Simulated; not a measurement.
# B2TbRu3, PBE +U with spin-orbit coupling: a self-consistent calculation at fixed positions

Program: an electronic-structure code (development build), plane waves with its own PAW datasets. The cell is a known structure type with other elements put in, then strained and with its atoms displaced. It was generated, and needn't be a real material.

## Input

Lengths are in Å, energies in eV and positions fractional. Keys for the starting density, mixing and convergence are left out.

```yaml
crystal:
  lattice:
    - [2.687689, 4.702116, 0.015969]
    - [2.675233, -4.694916, -0.018389]
    - [0.021669, -0.011302, -3.097823]
  atoms:
    - { symbol: B, position: [0.295377, 0.692919, 0.003581] }
    - { symbol: B, position: [0.684054, 0.386356, 0.072673] }
    - { symbol: Tb, position: [0.047914, 0.006443, 0.966407] }
    - { symbol: Ru, position: [0.494172, 0.981403, 0.531843] }
    - { symbol: Ru, position: [0.030737, 0.541074, 0.452221] }
    - { symbol: Ru, position: [0.51882, 0.506983, 0.470347] }
kpoints:
  mp_grid: { grid: [4, 4, 6], shift: [0.5, 0.0, 0.5] }
magnetization:
  noncollinear: true
  spin_orbit: true
scf:
  occupations: { method: fermi_dirac }
hamiltonian:
  pseudopotentials: { kind: paw_fr }
  xc: pbe
  hubbard:
    projectors: all-electron-ortho-atomic
    sites: [{ species: Tb, l: f, u_eff: 5.65 }]
basis:
  ecutwfc: 420
```

## Result

- Free energy: -27902.2942 eV per cell, -4650.3824 eV per atom (its zero depends on the PAW datasets)
- Energy extrapolated to zero smearing: -27902.2216 eV per cell
- Valence electrons: 73
- k-points at the start of the run: 48
- Spin: spinor wavefunctions, with every site's spin moment under 0.01 μB

Electrons near each atom are the smooth valence density's integral over a sphere (radii in Å: B 1.15, Tb 1.40, Ru 1.40). The spheres may overlap, only waves up to 11 Å⁻¹ are summed, and the values aren't ionic charges.

| Atom | Electrons |
|---|---|
| B 1 | 3.65 |
| B 2 | 3.44 |
| Tb 3 | 16.94 |
| Ru 4 | 15.62 |
| Ru 5 | 15.96 |
| Ru 6 | 15.64 |

Eigenvalues of the Hubbard occupation matrices (spin and orbital together):

- Tb 3 4f: 0.02 0.02 0.02 0.02 0.04 0.04 1.00 1.00 1.00 1.00 1.00 1.00 1.00 1.00

Long-wave Fourier components of the smooth valence density, as its integral over the cell times exp(-iG·r), in electrons:

| h k l | d, Å | Re | Im |
|---|---|---|---|
| 1 -1 0 | 4.698 | -0.72 | -5.46 |
| 1 0 0 | 4.663 | -0.16 | -6.01 |
| 0 1 0 | 4.652 | 0.08 | 5.38 |
| 0 0 1 | 3.098 | -14.7 | -1.11 |
| 2 -1 0 | 2.708 | 2.35 | -2.22 |
| 1 -2 0 | 2.701 | 3.09 | 3.81 |
| 1 1 0 | 2.681 | 4.14 | -2.88 |
| 1 -1 -1 | 2.595 | 16.7 | -3.84 |
| 0 1 1 | 2.591 | 16.8 | 4.82 |
| 1 0 1 | 2.584 | 18.0 | -2.55 |
| 1 -1 1 | 2.578 | 15.9 | -0.81 |
| 1 0 -1 | 2.577 | 16.3 | -1.90 |
| 0 1 -1 | 2.567 | 16.1 | -11.4 |
| 2 -2 0 | 2.349 | 29.3 | -6.35 |

A later search on this cell and these settings reached a state 849 meV per atom lower, so the state above isn't the ground state. An open f shell has many self-consistent states, and a run often ends in a higher one.
